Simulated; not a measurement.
# AgMn2, LDA: a self-consistent calculation at fixed positions

Program: an electronic-structure code (development build), plane waves with its own PAW datasets. The cell is a known structure type with other elements put in, at an estimated volume. It was generated, and needn't be a real material.

## Input

Lengths are in Å, energies in eV and positions fractional. Keys for the starting density, mixing and convergence are left out.

```yaml
crystal:
  lattice:
    - [0.0, 2.803206, 2.803206]
    - [2.803206, 0.0, 2.803206]
    - [2.803206, 2.803206, 0.0]
  atoms:
    - { symbol: Ag, position: [0.0, 0.0, 0.0] }
    - { symbol: Mn, position: [0.25, 0.25, 0.25] }
    - { symbol: Mn, position: [0.75, 0.75, 0.75] }
kpoints:
  mp_grid: { grid: [6, 6, 6], shift: [0.0, 0.0, 0.0] }
magnetization:
  spin_polarized: false
scf:
  occupations: { method: gaussian, width: 0.2472 }
  lower_state_search: "off"
hamiltonian:
  pseudopotentials: { kind: paw }
  xc: lda
basis:
  ecutwfc: 420
```

## Result

- Free energy: -15135.5996 eV per cell, -5045.1999 eV per atom (its zero depends on the PAW datasets)
- Energy extrapolated to zero smearing: -15135.4728 eV per cell
- Valence electrons: 49
- k-points at the start of the run: 16
- Spin: not polarised

Electrons near each atom are the smooth valence density's integral over a sphere (radii in Å: Ag 1.40, Mn 1.40). The spheres may overlap, only waves up to 11 Å⁻¹ are summed, and the values aren't ionic charges.

| Atom | Electrons |
|---|---|
| Ag 1 | 18.82 |
| Mn 2 | 14.70 |
| Mn 3 | 14.70 |

Long-wave Fourier components of the smooth valence density, as its integral over the cell times exp(-iG·r), in electrons:

| h k l | d, Å | Re | Im |
|---|---|---|---|
| 0 0 1 | 3.237 | 13.2 | 0.00 |
| 0 1 0 | 3.237 | 13.2 | 0.00 |
| 1 0 0 | 3.237 | 13.2 | 0.00 |
| 1 1 1 | 3.237 | 13.2 | 0.00 |
| 0 1 1 | 2.803 | -7.94 | 0.00 |
| 1 0 1 | 2.803 | -7.94 | 0.00 |
| 1 1 0 | 2.803 | -7.94 | 0.00 |
| 0 1 -1 | 1.982 | 22.9 | 0.00 |
| 1 0 -1 | 1.982 | 22.9 | 0.00 |
| 1 1 2 | 1.982 | 22.9 | 0.00 |
| 1 -1 0 | 1.982 | 22.9 | 0.00 |
| 1 2 1 | 1.982 | 22.9 | 0.00 |
| 2 1 1 | 1.982 | 22.9 | 0.00 |
| 0 1 2 | 1.690 | 6.24 | 0.00 |

This state isn't known to be the ground state.
